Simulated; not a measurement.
# K4Re4Ni2, r2SCAN: a self-consistent calculation at fixed positions

Program: an electronic-structure code (development build), plane waves with its own PAW datasets. The cell is a known structure type with other elements put in, then strained and with its atoms displaced. It was generated, and needn't be a real material.

## Input

Lengths are in Å, energies in eV and positions fractional. Keys for the starting density, mixing and convergence are left out.

```yaml
crystal:
  lattice:
    - [6.45479, 0.014181, 0.003073]
    - [3.212513, -6.729113, -0.007109]
    - [-0.002672, -0.007164, -5.567135]
  atoms:
    - { symbol: K, position: [0.408084, 0.183179, 0.741029] }
    - { symbol: K, position: [0.588702, 0.820383, 0.24679] }
    - { symbol: K, position: [0.788361, 0.42199, 0.74729] }
    - { symbol: K, position: [0.207197, 0.590568, 0.249995] }
    - { symbol: Re, position: [0.283409, 0.805488, 0.754887] }
    - { symbol: Re, position: [0.716083, 0.204461, 0.25104] }
    - { symbol: Re, position: [0.0773, 0.209823, 0.253306] }
    - { symbol: Re, position: [0.913489, 0.800632, 0.744803] }
    - { symbol: Ni, position: [0.995268, 0.002192, 0.009156] }
    - { symbol: Ni, position: [0.005953, 0.994957, 0.494761] }
kpoints:
  mp_grid: { grid: [3, 3, 3], shift: [0.0, 0.0, 0.5] }
magnetization:
  spin_polarized: false
scf:
  occupations: { method: fermi_dirac }
  lower_state_search: "off"
hamiltonian:
  pseudopotentials: { kind: paw }
  xc: r2scan
basis:
  ecutwfc: 500
```

## Result

- Free energy: -61366.8283 eV per cell, -6136.6828 eV per atom (its zero depends on the PAW datasets)
- Energy extrapolated to zero smearing: -61366.6113 eV per cell
- Valence electrons: 132
- k-points at the start of the run: 14
- Spin: not polarised

Electrons near each atom are the smooth valence density's integral over a sphere (radii in Å: K 1.40, Re 1.40, Ni 1.38). The spheres may overlap, only waves up to 11 Å⁻¹ are summed, and the values aren't ionic charges.

| Atom | Electrons |
|---|---|
| K 1 | 7.93 |
| K 2 | 7.93 |
| K 3 | 7.95 |
| K 4 | 7.95 |
| Re 5 | 13.75 |
| Re 6 | 13.81 |
| Re 7 | 13.78 |
| Re 8 | 13.73 |
| Ni 9 | 18.53 |
| Ni 10 | 18.58 |

Long-wave Fourier components of the smooth valence density, as its integral over the cell times exp(-iG·r), in electrons:

| h k l | d, Å | Re | Im |
|---|---|---|---|
| 0 1 0 | 6.736 | 42.7 | 0.26 |
| 1 0 0 | 5.831 | 41.3 | 0.42 |
| 1 1 0 | 5.811 | 41.0 | -0.54 |
| 0 0 1 | 5.567 | -0.77 | -1.49 |
| 0 1 1 | 4.297 | -23.8 | -0.41 |
| 0 1 -1 | 4.286 | 23.6 | 0.51 |
| 1 0 -1 | 4.031 | -5.39 | 2.47 |
| 1 0 1 | 4.023 | 4.58 | -1.03 |
| 1 1 1 | 4.021 | -4.25 | -2.05 |
| 1 1 -1 | 4.019 | 5.22 | 1.78 |
| 1 -1 0 | 3.694 | 17.2 | -0.56 |
| 1 2 0 | 3.679 | 17.7 | 0.77 |
| 0 2 0 | 3.368 | -3.33 | 2.19 |
| 2 1 0 | 3.227 | 26.4 | 0.04 |

This state isn't known to be the ground state.
